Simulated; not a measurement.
# Mn3O8Ti2, r2SCAN: a self-consistent calculation at fixed positions

Program: an electronic-structure code (development build), plane waves with its own PAW datasets. The cell is a slab in vacuum. It was generated, and needn't be a real material.

## Input

Lengths are in Å, energies in eV and positions fractional. Keys for the starting density, mixing and convergence are left out.

```yaml
crystal:
  lattice:
    - [4.655962, 0.0, 0.0]
    - [-0.000484, 5.522146, 0.0]
    - [0.0, 0.0, 20.6433515]
  atoms:
    - { symbol: Mn, position: [0.127184, 0.116757, 0.45528935] }
    - { symbol: Mn, position: [0.110379, 0.591752, 0.45389503] }
    - { symbol: O, position: [0.271662, 0.835659, 0.49703197] }
    - { symbol: O, position: [0.966919, 0.83301, 0.42287828] }
    - { symbol: Mn, position: [0.618662, 0.835759, 0.45415773] }
    - { symbol: O, position: [0.803791, 0.078219, 0.50347309] }
    - { symbol: O, position: [0.432629, 0.080188, 0.41520567] }
    - { symbol: O, position: [0.450847, 0.608083, 0.41182036] }
    - { symbol: O, position: [0.784834, 0.600634, 0.50099104] }
    - { symbol: Ti, position: [0.605844, 0.337921, 0.56120847] }
    - { symbol: Ti, position: [0.969538, 0.839861, 0.58824516] }
    - { symbol: O, position: [0.241248, 0.339142, 0.50388846] }
    - { symbol: O, position: [0.973882, 0.340941, 0.41175485] }
kpoints:
  mp_grid: { grid: [4, 3, 1], shift: [0.5, 0.5, 0.0] }
magnetization:
  spin_polarized: false
scf:
  occupations: { method: methfessel_paxton, width: 0.0857 }
  lower_state_search: "off"
hamiltonian:
  pseudopotentials: { kind: paw }
  xc: r2scan
efield:
  axis: 3
  dipole_correction: true
  amplitude: 0.015
basis:
  ecutwfc: 500
```

## Result

- Free energy: -21259.8455 eV per cell, -1635.3727 eV per atom (its zero depends on the PAW datasets)
- Energy extrapolated to zero smearing: -21259.8431 eV per cell
- Valence electrons: 117
- k-points at the start of the run: 6
- Spin: not polarised

Electrons near each atom are the smooth valence density's integral over a sphere (radii in Å: Mn 1.40, O 0.95, Ti 1.40). The spheres may overlap, only waves up to 11 Å⁻¹ are summed, and the values aren't ionic charges.

| Atom | Electrons |
|---|---|
| Mn 1 | 18.09 |
| Mn 2 | 17.98 |
| O 3 | 5.91 |
| O 4 | 6.01 |
| Mn 5 | 17.43 |
| O 6 | 5.82 |
| O 7 | 5.77 |
| O 8 | 5.71 |
| O 9 | 5.85 |
| Ti 10 | 10.70 |
| Ti 11 | 10.39 |
| O 12 | 5.89 |
| O 13 | 5.76 |

Long-wave Fourier components of the smooth valence density, as its integral over the cell times exp(-iG·r), in electrons:

| h k l | d, Å | Re | Im |
|---|---|---|---|
| 0 0 1 | 20.643 | -108 | -13.9 |
| 0 0 2 | 10.322 | 84.2 | 25.6 |
| 0 0 3 | 6.881 | -52.3 | -33.0 |
| 0 1 0 | 5.522 | 6.09 | 11.1 |
| 0 1 1 | 5.335 | -3.52 | -10.6 |
| 0 1 -1 | 5.335 | -7.62 | -9.45 |
| 0 0 4 | 5.161 | 20.8 | 35.2 |
| 0 1 2 | 4.869 | -0.42 | 8.80 |
| 0 1 -2 | 4.869 | 8.78 | 5.47 |
| 1 0 0 | 4.656 | 13.8 | -2.92 |
| 1 0 1 | 4.542 | -19.2 | 2.54 |
| 1 0 -1 | 4.542 | -6.03 | 3.54 |
| 0 1 3 | 4.307 | 5.49 | -6.91 |
| 0 1 -3 | 4.307 | -10.1 | 0.17 |

This state isn't known to be the ground state.
